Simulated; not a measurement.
# O2Cl2Ir2, a composed functional: a self-consistent calculation at fixed positions

Program: an electronic-structure code (development build), plane waves with its own PAW datasets. The cell is a known structure type with other elements put in, at an estimated volume. It was generated, and needn't be a real material.

## Input

Lengths are in Å, energies in eV and positions fractional. Keys for the starting density, mixing and convergence are left out.

```yaml
crystal:
  lattice:
    - [3.813297, 0.0, 0.0]
    - [0.0, 3.385233, 0.0]
    - [0.0, 0.0, 8.103004]
  atoms:
    - { symbol: O, position: [0.75, 0.75, 0.9446], spin: 0.0 }
    - { symbol: O, position: [0.25, 0.25, 0.0554], spin: 0.0 }
    - { symbol: Cl, position: [0.25, 0.25, 0.66804], spin: 0.0 }
    - { symbol: Cl, position: [0.75, 0.75, 0.33196], spin: 0.0 }
    - { symbol: Ir, position: [0.25, 0.75, 0.88068], spin: 1.0 }
    - { symbol: Ir, position: [0.75, 0.25, 0.11932], spin: 1.0 }
kpoints:
  mp_grid: { grid: [3, 3, 1], shift: [0, 0, 0] }
magnetization:
  spin_polarized: true
scf:
  occupations: { method: fermi_dirac }
hamiltonian:
  pseudopotentials: { kind: paw }
  xc: { exchange: pbe, correlation: pbe, exx: { coeff: 0.397 } }
basis:
  ecutwfc: 420
```

## Result

The hybrid ran on the mesh above. Its free energy and density were then corrected to a 5×5×3 mesh, by adding the change that a PBE run showed between the two meshes.

- Free energy: -27161.1247 eV per cell, -4526.8541 eV per atom (its zero depends on the PAW datasets)
- Valence electrons: 60
- k-points at the start of the run: 4
- Spin: collinear, with every site's spin moment under 0.01 μB

Electrons near each atom are the smooth valence density's integral over a sphere (radii in Å: O 0.95, Cl 1.28, Ir 1.40). The spheres may overlap, only waves up to 11 Å⁻¹ are summed, and the values aren't ionic charges.

| Atom | Electrons |
|---|---|
| O 1 | 5.80 |
| O 2 | 5.80 |
| Cl 3 | 6.26 |
| Cl 4 | 6.26 |
| Ir 5 | 16.08 |
| Ir 6 | 16.08 |

Long-wave Fourier components of the smooth valence density, as its integral over the cell times exp(-iG·r), in electrons:

| h k l | d, Å | Re | Im |
|---|---|---|---|
| 0 0 1 | 8.103 | 27.3 | 0.00 |
| 0 0 2 | 4.051 | 4.50 | 0.00 |
| 1 0 1 | 3.450 | 18.9 | 0.00 |
| 1 0 -1 | 3.450 | -18.9 | 0.00 |
| 0 1 1 | 3.124 | -10.6 | 0.00 |
| 0 1 -1 | 3.124 | 10.6 | 0.00 |
| 1 0 2 | 2.777 | 7.64 | 0.00 |
| 1 0 -2 | 2.777 | -7.64 | 0.00 |
| 0 0 3 | 2.701 | -1.10 | 0.00 |
| 0 1 2 | 2.598 | -26.7 | 0.00 |
| 0 1 -2 | 2.598 | 26.7 | 0.00 |
| 1 1 0 | 2.532 | 3.43 | 0.00 |
| 1 -1 0 | 2.532 | -3.43 | 0.00 |
| 1 1 1 | 2.416 | 6.55 | 0.00 |

This state isn't known to be the ground state.
